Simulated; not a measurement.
# B2Pd2Yb2, PBE: a self-consistent calculation at fixed positions

Program: an electronic-structure code (development build), plane waves with its own PAW datasets. The cell is a known structure type with other elements put in, then strained and with its atoms displaced. It was generated, and needn't be a real material.

## Input

Lengths are in Å, energies in eV and positions fractional. Keys for the starting density, mixing and convergence are left out.

```yaml
crystal:
  lattice:
    - [-2.001743, 3.18313, 3.424283]
    - [3.977308, -0.011533, -0.004505]
    - [1.983323, 3.165295, -3.418438]
  atoms:
    - { symbol: B, position: [0.665819, 0.337932, 0.973868] }
    - { symbol: B, position: [0.017329, 0.310082, 0.354589] }
    - { symbol: Pd, position: [0.231971, 0.011053, 0.246086] }
    - { symbol: Pd, position: [0.772175, 0.99366, 0.766191] }
    - { symbol: Yb, position: [0.662162, 0.641289, 0.386248] }
    - { symbol: Yb, position: [0.222541, 0.721337, 0.788221] }
kpoints:
  mp_grid: { grid: [4, 5, 4], shift: [0.0, 0.0, 0.0] }
magnetization:
  spin_polarized: false
scf:
  occupations: { method: fermi_dirac }
  lower_state_search: "off"
hamiltonian:
  pseudopotentials: { kind: paw }
  xc: pbe
basis:
  ecutwfc: 420
```

## Result

- Free energy: -41848.0538 eV per cell, -6974.6756 eV per atom (its zero depends on the PAW datasets)
- Energy extrapolated to zero smearing: -41847.9247 eV per cell
- Valence electrons: 90
- k-points at the start of the run: 42
- Spin: not polarised

Electrons near each atom are the smooth valence density's integral over a sphere (radii in Å: B 1.15, Pd 1.40, Yb 1.40). The spheres may overlap, only waves up to 11 Å⁻¹ are summed, and the values aren't ionic charges.

| Atom | Electrons |
|---|---|
| B 1 | 2.60 |
| B 2 | 2.67 |
| Pd 3 | 17.64 |
| Pd 4 | 17.72 |
| Yb 5 | 22.37 |
| Yb 6 | 22.35 |

Long-wave Fourier components of the smooth valence density, as its integral over the cell times exp(-iG·r), in electrons:

| h k l | d, Å | Re | Im |
|---|---|---|---|
| 1 0 0 | 4.657 | -2.25 | -1.02 |
| 0 0 1 | 4.648 | -7.71 | 4.84 |
| 1 -1 -1 | 3.441 | 7.63 | 28.9 |
| 0 1 0 | 3.435 | 9.81 | 27.8 |
| 1 0 -1 | 3.419 | 5.01 | -20.9 |
| 1 -1 0 | 3.379 | 3.19 | -2.04 |
| 0 1 1 | 3.362 | -1.53 | -2.10 |
| 1 0 1 | 3.174 | 7.26 | -4.95 |
| 2 -1 -1 | 2.407 | 13.7 | -8.53 |
| 0 1 -1 | 2.400 | 14.8 | -8.60 |
| 1 -1 -2 | 2.398 | 11.8 | -8.26 |
| 1 1 0 | 2.396 | 10.3 | -9.17 |
| 2 -1 0 | 2.340 | -24.6 | 27.1 |
| 1 -1 1 | 2.336 | -31.9 | -21.3 |

This state isn't known to be the ground state.
